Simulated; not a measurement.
# Cu4Zn2Sn2S8, a composed functional: a self-consistent calculation at fixed positions

Program: an electronic-structure code (development build), plane waves with its own PAW datasets. The cell is a slab in vacuum. It was generated, and needn't be a real material.

## Input

Lengths are in Å, energies in eV and positions fractional. Keys for the starting density, mixing and convergence are left out.

```yaml
crystal:
  lattice:
    - [5.357806, 0.0, 0.0]
    - [2.715291, -6.05717, 0.0]
    - [0.0, 0.0, 21.441188]
  atoms:
    - { symbol: Cu, position: [0.008345, 0.035345, 0.02351], spin: 1.0 }
    - { symbol: Cu, position: [0.735928, 0.444185, 0.24089], spin: 1.0 }
    - { symbol: Cu, position: [0.680436, 0.62671, 0.075602], spin: 1.0 }
    - { symbol: Cu, position: [0.508413, 0.973509, 0.294648], spin: 1.0 }
    - { symbol: Zn, position: [0.074549, 0.838501, 0.178147] }
    - { symbol: Zn, position: [0.885762, 0.210214, 0.418845] }
    - { symbol: Sn, position: [0.370787, 0.19296, 0.119513] }
    - { symbol: Sn, position: [0.13752, 0.635439, 0.362765] }
    - { symbol: S, position: [0.164863, 0.107273, 0.224261] }
    - { symbol: S, position: [0.955806, 0.523499, 0.449985] }
    - { symbol: S, position: [0.114164, 0.323876, 0.045102] }
    - { symbol: S, position: [0.851998, 0.703303, 0.275022] }
    - { symbol: S, position: [0.814926, 0.901721, 0.112465] }
    - { symbol: S, position: [0.575483, 0.320543, 0.329827] }
    - { symbol: S, position: [0.511232, 0.475276, 0.146839] }
    - { symbol: S, position: [0.306882, 0.908211, 0.390152] }
kpoints:
  mp_grid: { grid: [4, 3, 1], shift: [0.0, 0.0, 0.0] }
magnetization:
  spin_polarized: true
scf:
  occupations: { method: methfessel_paxton, width: 0.0641 }
hamiltonian:
  pseudopotentials: { kind: paw }
  xc:
    exchange: { pbe: { weight: 1.0, kappa: 0.82, mu: 0.2297 } }
    correlation: pbe
basis:
  ecutwfc: 420
```

## Result

- Free energy: -52465.6505 eV per cell, -3279.1032 eV per atom (its zero depends on the PAW datasets)
- Energy extrapolated to zero smearing: -52465.6508 eV per cell
- Valence electrons: 176
- k-points at the start of the run: 7
- Spin: collinear, with every site's spin moment under 0.01 μB

Electrons near each atom are the smooth valence density's integral over a sphere (radii in Å: Cu 1.40, Zn 1.40, Sn 1.40, S 1.32). The spheres may overlap, only waves up to 11 Å⁻¹ are summed, and the values aren't ionic charges.

| Atom | Electrons |
|---|---|
| Cu 1 | 18.24 |
| Cu 2 | 18.68 |
| Cu 3 | 18.48 |
| Cu 4 | 18.88 |
| Zn 5 | 11.79 |
| Zn 6 | 11.09 |
| Sn 7 | 12.70 |
| Sn 8 | 12.40 |
| S 9 | 5.36 |
| S 10 | 5.29 |
| S 11 | 5.67 |
| S 12 | 5.71 |
| S 13 | 5.78 |
| S 14 | 5.34 |
| S 15 | 5.48 |
| S 16 | 5.31 |

Long-wave Fourier components of the smooth valence density, as its integral over the cell times exp(-iG·r), in electrons:

| h k l | d, Å | Re | Im |
|---|---|---|---|
| 0 0 1 | 21.441 | 27.8 | -117 |
| 0 0 2 | 10.721 | -11.9 | -12.5 |
| 0 0 3 | 7.147 | 21.0 | -30.0 |
| 0 1 0 | 6.057 | 6.60 | 0.41 |
| 0 1 1 | 5.829 | 13.6 | 0.78 |
| 0 1 -1 | 5.829 | 5.84 | 1.01 |
| 0 0 4 | 5.360 | 0.06 | -24.4 |
| 0 1 2 | 5.274 | 7.36 | -4.79 |
| 0 1 -2 | 5.274 | 4.54 | -8.82 |
| 1 1 0 | 4.911 | 3.78 | -25.3 |
| 1 0 0 | 4.889 | 11.9 | 18.3 |
| 1 1 1 | 4.787 | -8.40 | -8.32 |
| 1 1 -1 | 4.787 | 17.4 | -15.6 |
| 1 0 1 | 4.767 | 16.4 | 11.8 |

This state isn't known to be the ground state.
